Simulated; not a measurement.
# Tm2P2O7N, a composed functional: a self-consistent calculation at fixed positions

Program: an electronic-structure code (development build), plane waves with its own PAW datasets. The cell is a crystal's, with a point defect. It was generated, and needn't be a real material.

## Input

Lengths are in Å, energies in eV and positions fractional. Keys for the starting density, mixing and convergence are left out.

```yaml
crystal:
  lattice:
    - [-3.49267, 3.452183, 2.937589]
    - [3.409858, -3.509058, 2.907967]
    - [3.423637, 3.440025, -3.002544]
  atoms:
    - { symbol: Tm, position: [0.906914, 0.134787, 0.720039] }
    - { symbol: Tm, position: [0.10633, 0.867756, 0.25053] }
    - { symbol: P, position: [0.654795, 0.38718, 0.268469] }
    - { symbol: P, position: [0.399738, 0.671276, 0.768933] }
    - { symbol: O, position: [0.260601, 0.175633, 0.057109] }
    - { symbol: O, position: [0.165123, 0.616992, 0.919784] }
    - { symbol: O, position: [0.616464, 0.208007, 0.42994] }
    - { symbol: O, position: [0.203867, 0.27046, 0.5879] }
    - { symbol: O, position: [0.741696, 0.805641, 0.946631] }
    - { symbol: "N", position: [0.81681, 0.722568, 0.463175] }
    - { symbol: O, position: [0.379831, 0.839252, 0.594295] }
    - { symbol: O, position: [0.773001, 0.382644, 0.063153] }
kpoints:
  mp_grid: { grid: [4, 4, 4], shift: [0.5, 0.0, 0.5] }
magnetization:
  spin_polarized: false
scf:
  occupations: { method: fermi_dirac, width: 0.0222 }
  lower_state_search: standard
hamiltonian:
  pseudopotentials: { kind: paw }
  xc: { exchange: r2scan, correlation: pbe }
total_charge: 2
basis:
  ecutwfc: 500
```

## Result

- Free energy: -31748.0950 eV per cell, -2645.6746 eV per atom (its zero depends on the PAW datasets)
- Energy extrapolated to zero smearing: -31748.0750 eV per cell
- Valence electrons: 101
- k-points at the start of the run: 32
- Spin: not polarised

Electrons near each atom are the smooth valence density's integral over a sphere (radii in Å: Tm 1.40, P 1.39, O 0.95, N 1.02). The spheres may overlap, only waves up to 11 Å⁻¹ are summed, and the values aren't ionic charges.

| Atom | Electrons |
|---|---|
| Tm 1 | 21.10 |
| Tm 2 | 20.93 |
| P 3 | 8.87 |
| P 4 | 7.40 |
| O 5 | 5.64 |
| O 6 | 5.73 |
| O 7 | 5.87 |
| O 8 | 5.77 |
| O 9 | 5.84 |
| N 10 | 5.08 |
| O 11 | 5.81 |
| O 12 | 5.90 |

Long-wave Fourier components of the smooth valence density, as its integral over the cell times exp(-iG·r), in electrons:

| h k l | d, Å | Re | Im |
|---|---|---|---|
| 1 -1 0 | 4.901 | 2.39 | -4.51 |
| 0 0 1 | 4.802 | -1.95 | 2.62 |
| 1 0 -1 | 4.503 | 13.3 | -2.01 |
| 0 1 -1 | 4.500 | -23.6 | 3.90 |
| 1 0 0 | 4.414 | 24.6 | -1.15 |
| 0 1 0 | 4.379 | 20.5 | -1.09 |
| 1 -1 1 | 3.445 | -42.4 | -1.95 |
| 1 -1 -1 | 3.415 | 44.0 | -3.91 |
| 1 1 -1 | 2.921 | -9.94 | 3.68 |
| 2 -1 -1 | 2.747 | 15.7 | -3.72 |
| 1 -2 1 | 2.745 | -7.03 | -3.21 |
| 0 1 -2 | 2.738 | -5.86 | 4.29 |
| 2 -1 0 | 2.734 | -2.45 | 1.58 |
| 1 0 -2 | 2.732 | -15.6 | 7.37 |

This state isn't known to be the ground state.
